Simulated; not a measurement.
# Eu3YO4I4, PBE: a self-consistent calculation at fixed positions

Program: an electronic-structure code (development build), plane waves with its own PAW datasets. The cell is a crystal's, with a point defect. It was generated, and needn't be a real material.

## Input

Lengths are in Å, energies in eV and positions fractional. Keys for the starting density, mixing and convergence are left out.

```yaml
crystal:
  lattice:
    - [8.184863, 0.031394, -0.008784]
    - [0.015697, 4.080224, 0.003173]
    - [4.082327, 0.022997, 9.384416]
  atoms:
    - { symbol: Eu, position: [0.435639, 0.51324, 0.114883] }
    - { symbol: Eu, position: [0.933316, 0.499877, 0.126342] }
    - { symbol: "Y", position: [0.302866, 0.001569, 0.879731] }
    - { symbol: Eu, position: [0.811369, 0.006782, 0.881103] }
    - { symbol: O, position: [0.004074, 0.980195, 0.998027] }
    - { symbol: O, position: [0.501864, 0.010947, 0.992976] }
    - { symbol: O, position: [0.245211, 0.491424, 0.016306] }
    - { symbol: O, position: [0.771201, 0.526184, 0.000856] }
    - { symbol: I, position: [0.17275, 0.481991, 0.670753] }
    - { symbol: I, position: [0.650461, 0.51302, 0.67212] }
    - { symbol: I, position: [0.096955, 0.018808, 0.324796] }
    - { symbol: I, position: [0.568186, 0.978738, 0.32994] }
kpoints:
  mp_grid: { grid: [3, 5, 2], shift: [0.0, 0.5, 0.5] }
magnetization:
  spin_polarized: false
scf:
  occupations: { method: fermi_dirac }
  lower_state_search: "off"
hamiltonian:
  pseudopotentials: { kind: paw }
  xc: pbe
basis:
  ecutwfc: 420
```

## Result

- Free energy: -62469.8874 eV per cell, -5205.8240 eV per atom (its zero depends on the PAW datasets)
- Energy extrapolated to zero smearing: -62468.6765 eV per cell
- Valence electrons: 154
- k-points at the start of the run: 15
- Spin: not polarised

Electrons near each atom are the smooth valence density's integral over a sphere (radii in Å: Eu 1.40, Y 1.40, O 0.95, I 1.40). The spheres may overlap, only waves up to 11 Å⁻¹ are summed, and the values aren't ionic charges.

| Atom | Electrons |
|---|---|
| Eu 1 | 14.77 |
| Eu 2 | 14.77 |
| Y 3 | 8.78 |
| Eu 4 | 14.74 |
| O 5 | 5.67 |
| O 6 | 5.66 |
| O 7 | 5.68 |
| O 8 | 5.67 |
| I 9 | 15.10 |
| I 10 | 15.10 |
| I 11 | 15.10 |
| I 12 | 15.09 |

Long-wave Fourier components of the smooth valence density, as its integral over the cell times exp(-iG·r), in electrons:

| h k l | d, Å | Re | Im |
|---|---|---|---|
| 0 0 1 | 9.389 | 34.9 | -4.56 |
| 1 0 0 | 7.509 | 0.24 | 1.61 |
| 1 0 1 | 7.497 | -0.87 | 5.36 |
| 1 0 -1 | 4.977 | 8.23 | 4.43 |
| 1 0 2 | 4.967 | -4.58 | 3.56 |
| 0 0 2 | 4.694 | -5.39 | -6.01 |
| 2 0 1 | 4.092 | 5.39 | 2.43 |
| 0 1 0 | 4.080 | -5.07 | 1.07 |
| 2 0 0 | 3.754 | 3.89 | -12.5 |
| 2 0 2 | 3.748 | 3.03 | 17.6 |
| 0 1 1 | 3.744 | -1.73 | -12.4 |
| 0 1 -1 | 3.740 | -4.63 | 14.8 |
| 1 1 1 | 3.595 | -4.38 | 8.99 |
| 1 1 0 | 3.595 | -2.01 | -0.44 |

This state isn't known to be the ground state.
